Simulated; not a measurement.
# AgSb2F12, r2SCAN: a self-consistent calculation at fixed positions

Program: an electronic-structure code (development build), plane waves with its own PAW datasets. The cell is strained, with displaced atoms. It was generated, and needn't be a real material.

## Input

Lengths are in Å, energies in eV and positions fractional. Keys for the starting density, mixing and convergence are left out.

```yaml
crystal:
  lattice:
    - [5.375961, -0.029526, -0.019047]
    - [2.323759, 4.930141, 0.092024]
    - [0.11061, 2.464257, 8.76056]
  atoms:
    - { symbol: Ag, position: [0.50245, 0.498785, 0.491487] }
    - { symbol: Sb, position: [0.722469, 0.020024, 0.23068] }
    - { symbol: Sb, position: [0.255513, 0.988608, 0.772754] }
    - { symbol: F, position: [0.342388, 0.239744, 0.220142] }
    - { symbol: F, position: [0.654189, 0.776016, 0.771935] }
    - { symbol: F, position: [0.771606, 0.222542, 0.377058] }
    - { symbol: F, position: [0.224267, 0.779442, 0.623867] }
    - { symbol: F, position: [0.691342, 0.777724, 0.13454] }
    - { symbol: F, position: [0.30712, 0.231298, 0.867699] }
    - { symbol: F, position: [0.81747, 0.227481, 0.06862] }
    - { symbol: F, position: [0.207218, 0.756156, 0.943283] }
    - { symbol: F, position: [0.695384, 0.765403, 0.436843] }
    - { symbol: F, position: [0.306963, 0.233213, 0.56547] }
    - { symbol: F, position: [0.121589, 0.783372, 0.288721] }
    - { symbol: F, position: [0.885704, 0.207085, 0.712175] }
kpoints:
  mp_grid: { grid: [4, 4, 2], shift: [0.5, 0.5, 0.5] }
magnetization:
  spin_polarized: false
scf:
  occupations: { method: fermi_dirac }
  lower_state_search: "off"
hamiltonian:
  pseudopotentials: { kind: paw }
  xc: r2scan
basis:
  ecutwfc: 500
```

## Result

- Free energy: -30317.1158 eV per cell, -2021.1411 eV per atom (its zero depends on the PAW datasets)
- Energy extrapolated to zero smearing: -30317.0544 eV per cell
- Valence electrons: 133
- k-points at the start of the run: 16
- Spin: not polarised

Electrons near each atom are the smooth valence density's integral over a sphere (radii in Å: Ag 1.40, Sb 1.40, F 0.96). The spheres may overlap, only waves up to 11 Å⁻¹ are summed, and the values aren't ionic charges.

| Atom | Electrons |
|---|---|
| Ag 1 | 17.83 |
| Sb 2 | 14.14 |
| Sb 3 | 14.10 |
| F 4 | 6.74 |
| F 5 | 6.70 |
| F 6 | 6.73 |
| F 7 | 6.70 |
| F 8 | 6.78 |
| F 9 | 6.75 |
| F 10 | 6.78 |
| F 11 | 6.77 |
| F 12 | 6.72 |
| F 13 | 6.71 |
| F 14 | 6.73 |
| F 15 | 6.79 |

Long-wave Fourier components of the smooth valence density, as the integral over the cell of the density times exp(-iG·r), in electrons:

| h k l | d, Å | Re | Im |
|---|---|---|---|
| 0 0 1 | 8.709 | -15.7 | -1.31 |
| 1 0 0 | 4.840 | -18.4 | -0.55 |
| 0 1 1 | 4.780 | 15.5 | 1.18 |
| 0 1 0 | 4.731 | 17.8 | -0.65 |
| 1 1 0 | 4.501 | 14.6 | 0.49 |
| 1 0 -1 | 4.465 | -14.3 | -3.23 |
| 0 0 2 | 4.355 | -12.4 | 0.76 |
| 1 1 1 | 4.297 | 15.3 | -0.58 |
| 1 0 1 | 4.030 | 42.8 | 0.56 |
| 0 1 2 | 3.800 | -39.1 | -1.31 |
| 1 1 -1 | 3.754 | -40.9 | 0.43 |
| 0 1 -1 | 3.728 | 17.5 | -1.43 |
| 1 0 -2 | 3.450 | -17.2 | 1.30 |
| 1 1 2 | 3.424 | 17.2 | 1.09 |

This state isn't known to be the ground state.
